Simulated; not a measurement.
# Hg2I3, PBE: a self-consistent calculation at fixed positions

Program: an electronic-structure code (development build), plane waves with its own PAW datasets. The cell is a crystal's, with a point defect. It was generated, and needn't be a real material.

## Input

Lengths are in Å, energies in eV and positions fractional. Keys for the starting density, mixing and convergence are left out.

```yaml
crystal:
  lattice:
    - [4.5199, -0.00827, -0.027385]
    - [-0.00827, 4.495705, 0.019396]
    - [-0.078189, 0.055379, 12.349574]
  atoms:
    - { symbol: Hg, position: [0.231222, 0.79257, 0.252012] }
    - { symbol: Hg, position: [0.722692, 0.250086, 0.750176] }
    - { symbol: I, position: [0.250481, 0.243662, 0.897754] }
    - { symbol: I, position: [0.767006, 0.740373, 0.61022] }
    - { symbol: I, position: [0.761232, 0.745914, 0.106004] }
kpoints:
  mp_grid: { grid: [4, 4, 2], shift: [0.0, 0.5, 0.5] }
magnetization:
  spin_polarized: false
scf:
  occupations: { method: fermi_dirac }
  lower_state_search: "off"
hamiltonian:
  pseudopotentials: { kind: paw }
  xc: pbe
basis:
  ecutwfc: 420
```

## Result

- Free energy: -50166.0561 eV per cell, -10033.2112 eV per atom (its zero depends on the PAW datasets)
- Energy extrapolated to zero smearing: -50166.0021 eV per cell
- Valence electrons: 91
- k-points at the start of the run: 16
- Spin: not polarised

Electrons near each atom are the smooth valence density's integral over a sphere (radii in Å: Hg 1.40, I 1.40). The spheres may overlap, only waves up to 11 Å⁻¹ are summed, and the values aren't ionic charges.

| Atom | Electrons |
|---|---|
| Hg 1 | 18.46 |
| Hg 2 | 18.49 |
| I 3 | 15.04 |
| I 4 | 15.05 |
| I 5 | 15.03 |

Long-wave Fourier components of the smooth valence density, as its integral over the cell times exp(-iG·r), in electrons:

| h k l | d, Å | Re | Im |
|---|---|---|---|
| 0 0 1 | 12.348 | 13.2 | 10.1 |
| 0 0 2 | 6.174 | -24.8 | -14.2 |
| 1 0 0 | 4.520 | 1.44 | 12.9 |
| 0 1 0 | 4.496 | 3.59 | 12.7 |
| 1 0 -1 | 4.261 | 22.8 | -5.58 |
| 0 1 1 | 4.236 | 38.5 | -14.4 |
| 1 0 1 | 4.227 | -23.5 | -13.9 |
| 0 1 -1 | 4.213 | -37.0 | -6.13 |
| 0 0 3 | 4.116 | -3.02 | 11.4 |
| 1 0 -2 | 3.669 | -33.4 | 3.73 |
| 0 1 2 | 3.650 | 29.9 | 3.62 |
| 1 0 2 | 3.626 | 35.4 | -0.34 |
| 0 1 -2 | 3.619 | -37.4 | 0.55 |
| 1 -1 0 | 3.193 | 6.50 | -10.4 |

This state isn't known to be the ground state.
